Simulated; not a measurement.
# TeK, r2SCAN: a self-consistent calculation at fixed positions

Program: an electronic-structure code (development build), plane waves with its own PAW datasets. The system is an isolated atom, molecule or cluster in a periodic box.

## Input

Lengths are in Å, energies in eV and positions fractional. Keys for the starting density, mixing and convergence are left out.

```yaml
crystal:
  lattice:
    - [15.178477, 0.0, 0.0]
    - [0.0, 13.454897, 0.0]
    - [0.0, 0.0, 13.275082]
  atoms:
    - { symbol: Te, position: [0.834741, 0.179432, 0.330338] }
    - { symbol: K, position: [0.057069, 0.033178, 0.167658] }
kpoints:
  mp_grid: { grid: [1, 1, 1], shift: [0.0, 0.0, 0.0] }
magnetization:
  spin_polarized: false
scf:
  occupations: { method: fermi_dirac }
  lower_state_search: "off"
hamiltonian:
  pseudopotentials: { kind: paw }
  xc: r2scan
basis:
  ecutwfc: 500
```

## Result

- Free energy: -8535.5367 eV per cell, -4267.7684 eV per atom (its zero depends on the PAW datasets)
- Energy extrapolated to zero smearing: -8535.4108 eV per cell
- Valence electrons: 25
- k-points at the start of the run: 1
- Spin: not polarised

Electrons near each atom are the smooth valence density's integral over a sphere (radii in Å: Te 1.40, K 1.40). The spheres may overlap, only waves up to 11 Å⁻¹ are summed, and the values aren't ionic charges.

| Atom | Electrons |
|---|---|
| Te 1 | 13.92 |
| K 2 | 7.75 |

Long-wave Fourier components of the smooth valence density, as its integral over the cell times exp(-iG·r), in electrons:

| h k l | d, Å | Re | Im |
|---|---|---|---|
| 1 0 0 | 15.178 | 15.9 | 11.2 |
| 0 1 0 | 13.455 | 14.8 | -16.2 |
| 0 0 1 | 13.275 | -3.84 | -21.1 |
| 1 1 0 | 10.069 | 22.2 | -5.61 |
| 1 -1 0 | 10.069 | -0.94 | 11.9 |
| 1 0 1 | 9.992 | 9.19 | -21.2 |
| 1 0 -1 | 9.992 | -9.68 | 5.61 |
| 0 1 1 | 9.450 | -13.2 | -6.55 |
| 0 1 -1 | 9.450 | 14.2 | 18.4 |
| 1 1 1 | 8.022 | -8.82 | -20.1 |
| 1 1 -1 | 8.022 | 0.69 | 17.4 |
| 1 -1 1 | 8.022 | 17.8 | -5.80 |
| 1 -1 -1 | 8.022 | -2.34 | -7.32 |
| 2 0 0 | 7.589 | -1.38 | 8.17 |

This state isn't known to be the ground state.
